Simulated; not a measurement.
# BeVO3, r2SCANh: a self-consistent calculation at fixed positions

Program: an electronic-structure code (development build), plane waves with its own PAW datasets. The cell is a known structure type with other elements put in, at an estimated volume. It was generated, and needn't be a real material.

## Input

Lengths are in Å, energies in eV and positions fractional. Keys for the starting density, mixing and convergence are left out.

```yaml
crystal:
  lattice:
    - [3.515028, 0.0, 0.0]
    - [0.0, 3.515028, 0.0]
    - [0.0, 0.0, 3.515028]
  symmetry: { detect: false, time_reversal: true }
  atoms:
    - { symbol: Be, position: [0.0, 0.0, 0.0] }
    - { symbol: V, position: [0.5, 0.5, 0.5], spin: 2.0 }
    - { symbol: O, position: [0.5, 0.5, 0.0] }
    - { symbol: O, position: [0.0, 0.5, 0.5] }
    - { symbol: O, position: [0.5, 0.0, 0.5] }
kpoints:
  mp_grid: { grid: [3, 3, 3], shift: [0, 0, 0] }
magnetization:
  spin_polarized: true
scf:
  occupations: { method: gaussian, width: 0.1052 }
hamiltonian:
  pseudopotentials: { kind: paw }
  xc: r2scanh
basis:
  ecutwfc: 500
```

## Result

The hybrid ran on the mesh above. Its free energy and density were then corrected to a 5×5×5 mesh, by adding the change that an r2SCAN run showed between the two meshes.

- Free energy: -4713.2773 eV per cell, -942.6555 eV per atom (its zero depends on the PAW datasets)
- Valence electrons: 33
- k-points at the start of the run: 14
- Spin: collinear
- Total spin moment of the cell: about 0.0 μB

Electrons near each atom are the smooth valence density's integral over a sphere (radii in Å: Be 1.31, V 1.40, O 0.95). The spheres may overlap, only waves up to 11 Å⁻¹ are summed, and the values aren't ionic charges. The spin moments are the program's own, from other spheres that don't overlap.

| Atom | Electrons | Spin moment, μB |
|---|---|---|
| Be 1 | 0.88 | -0.15 |
| V 2 | 15.78 | -0.06 |
| O 3 | 5.92 | 0.02 |
| O 4 | 5.92 | 0.02 |
| O 5 | 5.92 | 0.02 |

Long-wave Fourier components of the smooth valence density, as its integral over the cell times exp(-iG·r), in electrons:

| h k l | d, Å | Re | Im |
|---|---|---|---|
| 0 0 1 | 3.515 | -13.6 | 0.00 |
| 0 1 0 | 3.515 | -13.6 | 0.00 |
| 1 0 0 | 3.515 | -13.6 | 0.00 |
| 0 1 1 | 2.486 | 3.15 | 0.00 |
| 0 1 -1 | 2.486 | 3.15 | 0.00 |
| 1 0 1 | 2.486 | 3.15 | 0.00 |
| 1 0 -1 | 2.486 | 3.15 | 0.00 |
| 1 1 0 | 2.486 | 3.15 | 0.00 |
| 1 -1 0 | 2.486 | 3.15 | 0.00 |
| 1 1 1 | 2.029 | 3.61 | 0.00 |
| 1 1 -1 | 2.029 | 3.61 | 0.00 |
| 1 -1 1 | 2.029 | 3.61 | 0.00 |
| 1 -1 -1 | 2.029 | 3.61 | 0.00 |
| 0 0 2 | 1.758 | 12.2 | 0.00 |

This state isn't known to be the ground state. A hybrid can settle in a wrong state on a partly filled d or f shell, so these values are doubtful.
